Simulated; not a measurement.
# Zn2C2O6, r2SCAN: a self-consistent calculation at fixed positions

Program: an electronic-structure code (development build), plane waves with its own PAW datasets. The cell is a slab in vacuum. It was generated, and needn't be a real material.

## Input

Lengths are in Å, energies in eV and positions fractional. Keys for the starting density, mixing and convergence are left out.

```yaml
crystal:
  lattice:
    - [4.737756, 0.0, 0.0]
    - [-2.447188, -4.139388, 0.0]
    - [0.0, 0.0, 20.84507262]
  atoms:
    - { symbol: Zn, position: [0.110443, 0.863692, 0.47528152] }
    - { symbol: Zn, position: [0.826617, 0.262781, 0.59222977] }
    - { symbol: C, position: [0.779948, 0.21499, 0.40777023] }
    - { symbol: C, position: [0.475168, 0.58142, 0.52789369] }
    - { symbol: O, position: [0.035102, 0.187439, 0.41605129] }
    - { symbol: O, position: [0.493104, 0.923628, 0.40903385] }
    - { symbol: O, position: [0.81288, 0.501507, 0.42559597] }
    - { symbol: O, position: [0.166172, 0.575843, 0.5391395] }
    - { symbol: O, position: [0.730861, 0.834579, 0.53665534] }
    - { symbol: O, position: [0.478526, 0.260549, 0.52763185] }
kpoints:
  mp_grid: { grid: [5, 4, 1], shift: [0.5, 0.5, 0.0] }
magnetization:
  spin_polarized: false
scf:
  occupations: { method: fermi_dirac }
  lower_state_search: "off"
hamiltonian:
  pseudopotentials: { kind: paw }
  xc: r2scan
efield:
  axis: 3
  dipole_correction: true
  amplitude: 0.18
basis:
  ecutwfc: 500
```

## Result

- Free energy: -10558.7557 eV per cell, -1055.8756 eV per atom (its zero depends on the PAW datasets)
- Energy extrapolated to zero smearing: -10558.6896 eV per cell
- Valence electrons: 68
- k-points at the start of the run: 10
- Spin: not polarised

Electrons near each atom are the smooth valence density's integral over a sphere (radii in Å: Zn 1.40, C 1.06, O 0.95). The spheres may overlap, only waves up to 11 Å⁻¹ are summed, and the values aren't ionic charges.

| Atom | Electrons |
|---|---|
| Zn 1 | 11.57 |
| Zn 2 | 11.18 |
| C 3 | 5.34 |
| C 4 | 4.95 |
| O 5 | 5.87 |
| O 6 | 5.75 |
| O 7 | 5.85 |
| O 8 | 5.80 |
| O 9 | 6.05 |
| O 10 | 5.66 |

Long-wave Fourier components of the smooth valence density, as its integral over the cell times exp(-iG·r), in electrons:

| h k l | d, Å | Re | Im |
|---|---|---|---|
| 0 0 1 | 20.845 | -61.8 | -2.02 |
| 0 0 2 | 10.422 | 45.3 | 3.09 |
| 0 0 3 | 6.948 | -23.9 | -2.56 |
| 0 0 4 | 5.211 | 4.08 | 0.35 |
| 0 0 5 | 4.169 | 9.37 | 2.92 |
| 1 -1 0 | 4.145 | -11.8 | -0.80 |
| 0 1 0 | 4.139 | 2.82 | -4.25 |
| 1 0 0 | 4.078 | 8.37 | 7.74 |
| 1 -1 1 | 4.066 | 6.86 | 0.68 |
| 1 -1 -1 | 4.066 | 12.0 | 3.29 |
| 0 1 1 | 4.060 | 0.55 | -1.53 |
| 0 1 -1 | 4.060 | -5.44 | 6.01 |
| 1 0 1 | 4.003 | -10.1 | -6.13 |
| 1 0 -1 | 4.003 | -4.81 | -5.28 |

This state isn't known to be the ground state.
